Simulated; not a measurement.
# SrZrH2I2, a composed functional: a self-consistent calculation at fixed positions

Program: an electronic-structure code (development build), plane waves with its own PAW datasets. The cell is a crystal's, with a point defect. It was generated, and needn't be a real material.

## Input

Lengths are in Å, energies in eV and positions fractional. Keys for the starting density, mixing and convergence are left out.

```yaml
crystal:
  lattice:
    - [4.101011, 0.003116, 0.049039]
    - [0.003116, 4.127095, -0.020271]
    - [0.094803, -0.039187, 8.479331]
  atoms:
    - { symbol: Sr, position: [0.05663, 0.500063, 0.194069] }
    - { symbol: Zr, position: [0.455708, 0.989186, 0.817006] }
    - { symbol: H, position: [0.033, 0.044362, 0.946302] }
    - { symbol: H, position: [0.51872, 0.549029, 0.992449] }
    - { symbol: I, position: [0.942902, 0.469405, 0.712031] }
    - { symbol: I, position: [0.545433, 0.006766, 0.258412] }
kpoints:
  mp_grid: { grid: [5, 4, 2], shift: [0.5, 0.5, 0.5] }
magnetization:
  spin_polarized: false
scf:
  occupations: { method: fermi_dirac }
  lower_state_search: "off"
hamiltonian:
  pseudopotentials: { kind: paw }
  xc: { exchange: r2scan, correlation: pbe }
total_charge: 2
basis:
  ecutwfc: 500
```

## Result

- Free energy: -22856.5521 eV per cell, -3809.4254 eV per atom (its zero depends on the PAW datasets)
- Energy extrapolated to zero smearing: -22856.5495 eV per cell
- Valence electrons: 56
- k-points at the start of the run: 20
- Spin: not polarised

Electrons near each atom are the smooth valence density's integral over a sphere (radii in Å: Sr 1.40, Zr 1.40, H 0.66, I 1.40). The spheres may overlap, only waves up to 11 Å⁻¹ are summed, and the values aren't ionic charges.

| Atom | Electrons |
|---|---|
| Sr 1 | 8.04 |
| Zr 2 | 9.41 |
| H 3 | 0.61 |
| H 4 | 0.56 |
| I 5 | 15.02 |
| I 6 | 15.16 |

Long-wave Fourier components of the smooth valence density, as its integral over the cell times exp(-iG·r), in electrons:

| h k l | d, Å | Re | Im |
|---|---|---|---|
| 0 0 1 | 8.477 | 4.69 | 1.15 |
| 0 0 2 | 4.239 | -32.5 | -2.06 |
| 0 1 0 | 4.127 | 1.63 | -2.38 |
| 1 0 0 | 4.100 | -1.81 | 3.58 |
| 1 0 1 | 3.725 | -3.77 | 8.42 |
| 0 1 -1 | 3.725 | 1.67 | 12.1 |
| 0 1 1 | 3.697 | 4.31 | -10.3 |
| 1 0 -1 | 3.658 | -2.22 | -13.9 |
| 1 0 2 | 2.982 | 3.08 | -15.7 |
| 0 1 -2 | 2.971 | -0.58 | -11.1 |
| 0 1 2 | 2.943 | -2.71 | 15.0 |
| 1 0 -2 | 2.913 | -0.18 | 7.82 |
| 1 1 0 | 2.911 | -25.7 | -2.93 |
| 1 -1 0 | 2.906 | -27.2 | 1.29 |

This state isn't known to be the ground state.
